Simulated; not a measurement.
# W2Sn2B2, LDA: a self-consistent calculation at fixed positions

Program: an electronic-structure code (development build), plane waves with its own PAW datasets. The cell is a known structure type with other elements put in, at an estimated volume. It was generated, and needn't be a real material.

## Input

Lengths are in Å, energies in eV and positions fractional. Keys for the starting density, mixing and convergence are left out.

```yaml
crystal:
  lattice:
    - [3.564779, 0.0, 0.0]
    - [1.782389, -7.741669, 0.0]
    - [0.0, 0.0, -3.45388]
  atoms:
    - { symbol: W, position: [0.91002, 0.17996, 0.75] }
    - { symbol: W, position: [0.08998, 0.82004, 0.25] }
    - { symbol: Sn, position: [0.30058, 0.39884, 0.25] }
    - { symbol: Sn, position: [0.69942, 0.60116, 0.75] }
    - { symbol: B, position: [0.4645, 0.071, 0.25] }
    - { symbol: B, position: [0.5355, 0.929, 0.75] }
kpoints:
  mp_grid: { grid: [5, 3, 5], shift: [0.5, 0.5, 0.0] }
magnetization:
  spin_polarized: false
scf:
  occupations: { method: gaussian, width: 0.01 }
  lower_state_search: "off"
hamiltonian:
  pseudopotentials: { kind: paw }
  xc: lda
basis:
  ecutwfc: 420
```

## Result

- Free energy: -32313.8965 eV per cell, -5385.6494 eV per atom (its zero depends on the PAW datasets)
- Energy extrapolated to zero smearing: -32313.8962 eV per cell
- Valence electrons: 62
- k-points at the start of the run: 24
- Spin: not polarised

Electrons near each atom are the smooth valence density's integral over a sphere (radii in Å: W 1.40, Sn 1.40, B 1.15). The spheres may overlap, only waves up to 11 Å⁻¹ are summed, and the values aren't ionic charges.

| Atom | Electrons |
|---|---|
| W 1 | 12.19 |
| W 2 | 12.19 |
| Sn 3 | 12.47 |
| Sn 4 | 12.47 |
| B 5 | 2.62 |
| B 6 | 2.62 |

Long-wave Fourier components of the smooth valence density, as its integral over the cell times exp(-iG·r), in electrons:

| h k l | d, Å | Re | Im |
|---|---|---|---|
| 0 1 0 | 7.742 | -4.93 | 0.00 |
| 0 2 0 | 3.871 | -3.75 | 0.00 |
| 1 1 0 | 3.474 | 5.47 | 0.00 |
| 1 0 0 | 3.474 | 5.47 | 0.00 |
| 0 1 1 | 3.154 | 2.62 | 0.00 |
| 0 1 -1 | 3.154 | -2.62 | 0.00 |
| 1 2 0 | 2.933 | 9.29 | 0.00 |
| 1 -1 0 | 2.933 | 9.28 | 0.00 |
| 0 3 0 | 2.581 | -6.53 | 0.00 |
| 0 2 1 | 2.577 | 21.2 | 0.00 |
| 0 2 -1 | 2.577 | -21.2 | 0.00 |
| 1 1 1 | 2.449 | 19.0 | 0.00 |
| 1 1 -1 | 2.449 | -19.0 | 0.00 |
| 1 0 1 | 2.449 | -19.0 | 0.00 |

This state isn't known to be the ground state.
